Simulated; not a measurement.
# Ce4Rh4As4, r2SCAN: a self-consistent calculation at fixed positions

Program: an electronic-structure code (development build), plane waves with its own PAW datasets. The cell is a known structure type with other elements put in, then strained and with its atoms displaced. It was generated, and needn't be a real material.

## Input

Lengths are in Å, energies in eV and positions fractional. Keys for the starting density, mixing and convergence are left out.

```yaml
crystal:
  lattice:
    - [7.045149, -0.015715, -0.012781]
    - [-0.009793, 4.325303, -0.026874]
    - [-0.013565, -0.04577, 7.568947]
  atoms:
    - { symbol: Ce, position: [0.00509, 0.264457, 0.703595] }
    - { symbol: Ce, position: [0.493959, 0.753749, 0.186684] }
    - { symbol: Ce, position: [0.502524, 0.258718, 0.809798] }
    - { symbol: Ce, position: [0.995956, 0.753695, 0.311257] }
    - { symbol: Rh, position: [0.29928, 0.229786, 0.427729] }
    - { symbol: Rh, position: [0.19024, 0.775006, 0.924214] }
    - { symbol: Rh, position: [0.800378, 0.245105, 0.095076] }
    - { symbol: Rh, position: [0.688271, 0.766996, 0.593655] }
    - { symbol: As, position: [0.171348, 0.23493, 0.091895] }
    - { symbol: As, position: [0.328165, 0.735263, 0.595091] }
    - { symbol: As, position: [0.687914, 0.250206, 0.409884] }
    - { symbol: As, position: [0.799017, 0.714535, 0.907007] }
kpoints:
  mp_grid: { grid: [3, 4, 3], shift: [0.0, 0.0, 0.0] }
magnetization:
  spin_polarized: false
scf:
  occupations: { method: cold, width: 0.0102 }
  lower_state_search: standard
hamiltonian:
  pseudopotentials: { kind: paw }
  xc: r2scan
basis:
  ecutwfc: 500
```

## Result

- Free energy: -71492.1104 eV per cell, -5957.6759 eV per atom (its zero depends on the PAW datasets)
- Energy extrapolated to zero smearing: -71492.1104 eV per cell
- Valence electrons: 176
- k-points at the start of the run: 19
- Spin: not polarised

Electrons near each atom are the smooth valence density's integral over a sphere (radii in Å: Ce 1.40, Rh 1.40, As 1.40). The spheres may overlap, only waves up to 11 Å⁻¹ are summed, and the values aren't ionic charges.

| Atom | Electrons |
|---|---|
| Ce 1 | 9.39 |
| Ce 2 | 9.37 |
| Ce 3 | 9.42 |
| Ce 4 | 9.38 |
| Rh 5 | 16.41 |
| Rh 6 | 16.48 |
| Rh 7 | 16.47 |
| Rh 8 | 16.48 |
| As 9 | 14.44 |
| As 10 | 14.41 |
| As 11 | 14.36 |
| As 12 | 14.42 |

Long-wave Fourier components of the smooth valence density, as its integral over the cell times exp(-iG·r), in electrons:

| h k l | d, Å | Re | Im |
|---|---|---|---|
| 0 0 1 | 7.569 | 0.71 | 1.04 |
| 1 0 0 | 7.045 | -1.11 | 1.21 |
| 1 0 -1 | 5.166 | 22.3 | 3.67 |
| 1 0 1 | 5.147 | 22.8 | -2.37 |
| 0 1 0 | 4.325 | 2.31 | -0.41 |
| 0 0 2 | 3.784 | 24.0 | -2.68 |
| 0 1 -1 | 3.775 | 26.1 | 4.09 |
| 0 1 1 | 3.735 | -27.7 | -1.92 |
| 1 -1 0 | 3.693 | -0.10 | -0.88 |
| 1 1 0 | 3.679 | -0.14 | -7.47 |
| 2 0 0 | 3.522 | -43.3 | -3.83 |
| 1 0 -2 | 3.339 | -2.61 | -5.59 |
| 1 -1 1 | 3.330 | -5.04 | -1.50 |
| 1 0 2 | 3.329 | 0.65 | -2.18 |

This state isn't known to be the ground state.
